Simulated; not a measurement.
# NiO2H2, PBE: a self-consistent calculation at fixed positions

Program: an electronic-structure code (development build), plane waves with its own PAW datasets. The cell matches entry 1548811 of the Crystallography Open Database, at 1.032 times its volume per atom.

## Input

Lengths are in Å, energies in eV and positions fractional. Keys for the starting density, mixing and convergence are left out.

```yaml
crystal:
  lattice:
    - [3.160248, 0.0, 0.0]
    - [-1.580124, 2.736857, 0.0]
    - [0.0, 0.0, 4.655272]
  atoms:
    - { symbol: Ni, position: [0.0, 0.0, 0.0] }
    - { symbol: O, position: [0.3333, 0.6667, 0.2153] }
    - { symbol: O, position: [0.6667, 0.3333, 0.7847] }
    - { symbol: H, position: [0.3333, 0.6667, 0.4537] }
    - { symbol: H, position: [0.6667, 0.3333, 0.5463] }
kpoints:
  mp_grid: { grid: [7, 7, 4], shift: [0.0, 0.0, 0.5] }
magnetization:
  spin_polarized: false
scf:
  occupations: { method: fermi_dirac }
  lower_state_search: "off"
hamiltonian:
  pseudopotentials: { kind: paw }
  xc: pbe
basis:
  ecutwfc: 420
```

## Result

- Free energy: -7004.2741 eV per cell, -1400.8548 eV per atom (its zero depends on the PAW datasets)
- Energy extrapolated to zero smearing: -7004.2091 eV per cell
- Valence electrons: 32
- k-points at the start of the run: 56
- Spin: not polarised

Electrons near each atom are the smooth valence density's integral over a sphere (radii in Å: Ni 1.38, O 0.95, H 0.66). The spheres may overlap, only waves up to 11 Å⁻¹ are summed, and the values aren't ionic charges.

| Atom | Electrons |
|---|---|
| Ni 1 | 17.68 |
| O 2 | 5.69 |
| O 3 | 5.69 |
| H 4 | 0.76 |
| H 5 | 0.76 |

Long-wave Fourier components of the smooth valence density, as its integral over the cell times exp(-iG·r), in electrons:

| h k l | d, Å | Re | Im |
|---|---|---|---|
| 0 0 1 | 4.655 | 16.7 | 0.00 |
| 0 1 0 | 2.737 | 8.33 | 0.00 |
| 1 0 0 | 2.737 | 8.33 | 0.00 |
| 1 -1 0 | 2.737 | 8.33 | 0.00 |
| 0 1 1 | 2.359 | 17.8 | 0.00 |
| 0 1 -1 | 2.359 | 5.09 | 0.00 |
| 1 0 1 | 2.359 | 5.09 | 0.00 |
| 1 0 -1 | 2.359 | 17.8 | 0.00 |
| 1 -1 1 | 2.359 | 17.8 | 0.00 |
| 1 -1 -1 | 2.359 | 5.09 | 0.00 |
| 0 0 2 | 2.328 | 5.75 | 0.00 |
| 0 1 2 | 1.773 | 13.0 | 0.00 |
| 0 1 -2 | 1.773 | 9.98 | 0.00 |
| 1 0 2 | 1.773 | 9.98 | 0.00 |

This state isn't known to be the ground state.
